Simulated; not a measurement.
# Zn2Co4O8, PBE +U: a self-consistent calculation at fixed positions

Program: an electronic-structure code (development build), plane waves with its own PAW datasets. The cell is a known structure type with other elements put in, then strained and with its atoms displaced. It was generated, and needn't be a real material.

## Input

Lengths are in Å, energies in eV and positions fractional. Keys for the starting density, mixing and convergence are left out.

```yaml
crystal:
  lattice:
    - [0.015109, 4.283379, 4.302797]
    - [4.331761, 0.002784, 4.315122]
    - [4.323483, 4.287426, 0.011062]
  atoms:
    - { symbol: Zn, position: [0.98972, 0.996215, 0.012323] }
    - { symbol: Zn, position: [0.251717, 0.245953, 0.262191] }
    - { symbol: Co, position: [0.609774, 0.632727, 0.639887], spin: 3.0 }
    - { symbol: Co, position: [0.103883, 0.614079, 0.633389], spin: 3.0 }
    - { symbol: Co, position: [0.624391, 0.616694, 0.137545], spin: 3.0 }
    - { symbol: Co, position: [0.625018, 0.121222, 0.642396], spin: 3.0 }
    - { symbol: O, position: [0.380414, 0.360405, 0.389174] }
    - { symbol: O, position: [0.366905, 0.876745, 0.890542] }
    - { symbol: O, position: [0.379624, 0.379007, 0.865126] }
    - { symbol: O, position: [0.878735, 0.370141, 0.877391] }
    - { symbol: O, position: [0.872715, 0.378241, 0.376058] }
    - { symbol: O, position: [0.859719, 0.863474, 0.874138] }
    - { symbol: O, position: [0.377824, 0.872573, 0.381944] }
    - { symbol: O, position: [0.87087, 0.861722, 0.381676] }
kpoints:
  mp_grid: { grid: [4, 4, 4], shift: [0.0, 0.5, 0.0] }
magnetization:
  spin_polarized: true
scf:
  occupations: { method: methfessel_paxton, width: 0.0845 }
hamiltonian:
  pseudopotentials: { kind: paw }
  xc: pbe
  hubbard:
    projectors: all-electron-ortho-atomic
    sites: [{ species: Co, l: d, u: 4.66, j: 0.79 }]
basis:
  ecutwfc: 420
```

## Result

- Free energy: -31668.4633 eV per cell, -2262.0331 eV per atom (its zero depends on the PAW datasets)
- Energy extrapolated to zero smearing: -31668.4634 eV per cell
- Valence electrons: 140
- k-points at the start of the run: 32
- Spin: collinear
- Total spin moment of the cell: about 8.0 μB

Electrons near each atom are the smooth valence density's integral over a sphere (radii in Å: Zn 1.40, Co 1.39, O 0.95). The spheres may overlap, only waves up to 11 Å⁻¹ are summed, and the values aren't ionic charges. The spin moments are the program's own, from other spheres that don't overlap.

| Atom | Electrons | Spin moment, μB |
|---|---|---|
| Zn 1 | 12.34 | -0.08 |
| Zn 2 | 12.35 | -0.09 |
| Co 3 | 16.33 | 2.33 |
| Co 4 | 16.37 | 2.33 |
| Co 5 | 16.34 | 2.34 |
| Co 6 | 16.40 | 2.30 |
| O 7 | 5.63 | -0.23 |
| O 8 | 5.62 | -0.21 |
| O 9 | 5.61 | -0.22 |
| O 10 | 5.64 | -0.20 |
| O 11 | 5.61 | -0.23 |
| O 12 | 5.63 | -0.20 |
| O 13 | 5.60 | -0.26 |
| O 14 | 5.64 | -0.21 |

Long-wave Fourier components of the smooth valence density, as its integral over the cell times exp(-iG·r), in electrons:

| h k l | d, Å | Re | Im |
|---|---|---|---|
| 1 1 1 | 4.979 | -9.61 | -12.0 |
| 0 1 0 | 4.975 | -11.2 | 10.7 |
| 0 0 1 | 4.962 | -10.1 | 12.2 |
| 1 0 0 | 4.956 | -11.1 | 12.3 |
| 0 1 1 | 4.320 | 0.43 | 0.04 |
| 1 1 0 | 4.303 | -3.04 | 0.35 |
| 1 0 1 | 4.284 | -1.04 | 0.63 |
| 1 2 1 | 3.057 | 16.7 | 3.81 |
| 1 1 2 | 3.044 | 16.7 | -1.94 |
| 1 0 -1 | 3.041 | 16.7 | 2.20 |
| 1 -1 0 | 3.039 | 16.7 | -0.05 |
| 0 1 -1 | 3.037 | 16.8 | 1.30 |
| 2 1 1 | 3.036 | 17.3 | -6.36 |
| 1 2 2 | 2.607 | 19.9 | -30.3 |

This state isn't known to be the ground state.
